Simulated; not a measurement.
# PbMnRh2, PBE: a self-consistent calculation at fixed positions

Program: an electronic-structure code (development build), plane waves with its own PAW datasets. The cell is strained, with displaced atoms. It was generated, and needn't be a real material.

## Input

Lengths are in Å, energies in eV and positions fractional. Keys for the starting density, mixing and convergence are left out.

```yaml
crystal:
  lattice:
    - [-0.13066, 3.126129, 3.135643]
    - [3.075707, -0.002837, 3.00782]
    - [3.075603, 2.998201, -0.002732]
  atoms:
    - { symbol: Pb, position: [0.487619, 0.581407, 0.50932] }
    - { symbol: Mn, position: [0.984236, 0.979695, 0.005787] }
    - { symbol: Rh, position: [0.258822, 0.330034, 0.158841] }
    - { symbol: Rh, position: [0.786059, 0.711774, 0.775924] }
kpoints:
  mp_grid: { grid: [5, 5, 5], shift: [0.5, 0.0, 0.5] }
magnetization:
  spin_polarized: false
scf:
  occupations: { method: fermi_dirac }
  lower_state_search: "off"
hamiltonian:
  pseudopotentials: { kind: paw }
  xc: pbe
basis:
  ecutwfc: 420
```

## Result

- Free energy: -28607.6647 eV per cell, -7151.9162 eV per atom (its zero depends on the PAW datasets)
- Energy extrapolated to zero smearing: -28607.5242 eV per cell
- Valence electrons: 63
- k-points at the start of the run: 63
- Spin: not polarised

Electrons near each atom are the smooth valence density's integral over a sphere (radii in Å: Pb 1.40, Mn 1.40, Rh 1.40). The spheres may overlap, only waves up to 11 Å⁻¹ are summed, and the values aren't ionic charges.

| Atom | Electrons |
|---|---|
| Pb 1 | 12.66 |
| Mn 2 | 14.78 |
| Rh 3 | 16.73 |
| Rh 4 | 16.61 |

Long-wave Fourier components of the smooth valence density, as its integral over the cell times exp(-iG·r), in electrons:

| h k l | d, Å | Re | Im |
|---|---|---|---|
| 1 0 0 | 3.719 | 4.69 | 0.16 |
| 0 1 0 | 3.519 | -5.01 | 6.83 |
| 0 0 1 | 3.519 | 11.3 | 1.87 |
| 1 1 1 | 3.518 | 1.54 | 6.38 |
| 0 1 1 | 3.137 | -4.96 | -4.92 |
| 1 1 0 | 3.069 | -2.98 | 4.86 |
| 1 0 1 | 3.060 | -1.41 | -0.47 |
| 1 0 -1 | 2.240 | 27.5 | -3.30 |
| 1 -1 0 | 2.236 | 26.7 | 2.49 |
| 2 1 1 | 2.211 | 27.4 | -2.81 |
| 1 2 1 | 2.151 | 24.1 | -4.35 |
| 1 1 2 | 2.147 | 25.2 | 0.57 |
| 0 1 -1 | 2.125 | 22.2 | -4.32 |
| 1 -1 -1 | 1.935 | 2.94 | -2.14 |

This state isn't known to be the ground state.
